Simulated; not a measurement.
# Na2P2F10, r2SCAN: a self-consistent calculation at fixed positions

Program: an electronic-structure code (development build), plane waves with its own PAW datasets. The cell is a known structure type with other elements put in, at an estimated volume, with no exact symmetry. It was generated, and needn't be a real material.

## Input

Lengths are in Å, energies in eV and positions fractional. Keys for the starting density, mixing and convergence are left out.

```yaml
crystal:
  lattice:
    - [3.90978844, 3.82453332, -0.22121221]
    - [3.96046173, -3.87655143, -0.12171477]
    - [3.9748405, 0.06416705, -7.33783901]
  atoms:
    - { symbol: Na, position: [0.760987, 0.260997, 0.489151] }
    - { symbol: Na, position: [0.210096, 0.792188, 0.985377] }
    - { symbol: P, position: [0.856753, 0.626167, 0.76191] }
    - { symbol: P, position: [0.599319, 0.893101, 0.289688] }
    - { symbol: F, position: [0.021821, 0.40098, 0.268837] }
    - { symbol: F, position: [0.446318, 0.108234, 0.744895] }
    - { symbol: F, position: [0.888328, 0.824715, 0.582575] }
    - { symbol: F, position: [0.883996, 0.922404, 0.111344] }
    - { symbol: F, position: [0.085892, 0.551852, 0.848688] }
    - { symbol: F, position: [0.568886, 0.081255, 0.351164] }
    - { symbol: F, position: [0.781809, 0.371664, 0.754128] }
    - { symbol: F, position: [0.349171, 0.822302, 0.215482] }
    - { symbol: F, position: [0.520682, 0.499357, 0.976341] }
    - { symbol: F, position: [0.547058, 0.526759, 0.47228] }
kpoints:
  mp_grid: { grid: [4, 4, 3], shift: [0.0, 0.5, 0.5] }
magnetization:
  spin_polarized: false
scf:
  occupations: { method: fermi_dirac }
  lower_state_search: "off"
hamiltonian:
  pseudopotentials: { kind: paw }
  xc: r2scan
basis:
  ecutwfc: 500
```

## Result

- Free energy: -12588.8370 eV per cell, -899.2026 eV per atom (its zero depends on the PAW datasets)
- Energy extrapolated to zero smearing: -12588.7270 eV per cell
- Valence electrons: 98
- k-points at the start of the run: 24
- Spin: not polarised

Electrons near each atom are the smooth valence density's integral over a sphere (radii in Å: Na 1.40, P 1.39, F 0.96). The spheres may overlap, only waves up to 11 Å⁻¹ are summed, and the values aren't ionic charges.

| Atom | Electrons |
|---|---|
| Na 1 | 9.61 |
| Na 2 | 8.63 |
| P 3 | 8.94 |
| P 4 | 8.69 |
| F 5 | 6.76 |
| F 6 | 6.71 |
| F 7 | 6.91 |
| F 8 | 6.78 |
| F 9 | 6.76 |
| F 10 | 7.05 |
| F 11 | 6.88 |
| F 12 | 6.67 |
| F 13 | 6.65 |
| F 14 | 6.66 |

Long-wave Fourier components of the smooth valence density, as its integral over the cell times exp(-iG·r), in electrons:

| h k l | d, Å | Re | Im |
|---|---|---|---|
| 0 0 1 | 7.156 | -0.65 | -0.60 |
| 1 0 1 | 5.197 | 2.77 | -16.3 |
| 0 1 1 | 5.195 | 1.95 | 3.88 |
| 0 1 0 | 5.140 | -5.21 | 5.60 |
| 1 0 0 | 5.018 | -3.59 | 12.6 |
| 1 1 1 | 3.934 | 0.32 | -1.20 |
| 1 -1 0 | 3.849 | -20.9 | -8.45 |
| 1 0 2 | 3.692 | 0.04 | -4.75 |
| 0 1 2 | 3.644 | 4.00 | -5.50 |
| 0 1 -1 | 3.587 | -5.80 | 24.6 |
| 0 0 2 | 3.578 | -1.43 | 6.66 |
| 1 1 2 | 3.521 | 36.9 | 2.09 |
| 1 0 -1 | 3.503 | 9.11 | -22.4 |
| 1 -1 1 | 3.428 | 18.0 | 1.03 |

This state isn't known to be the ground state.
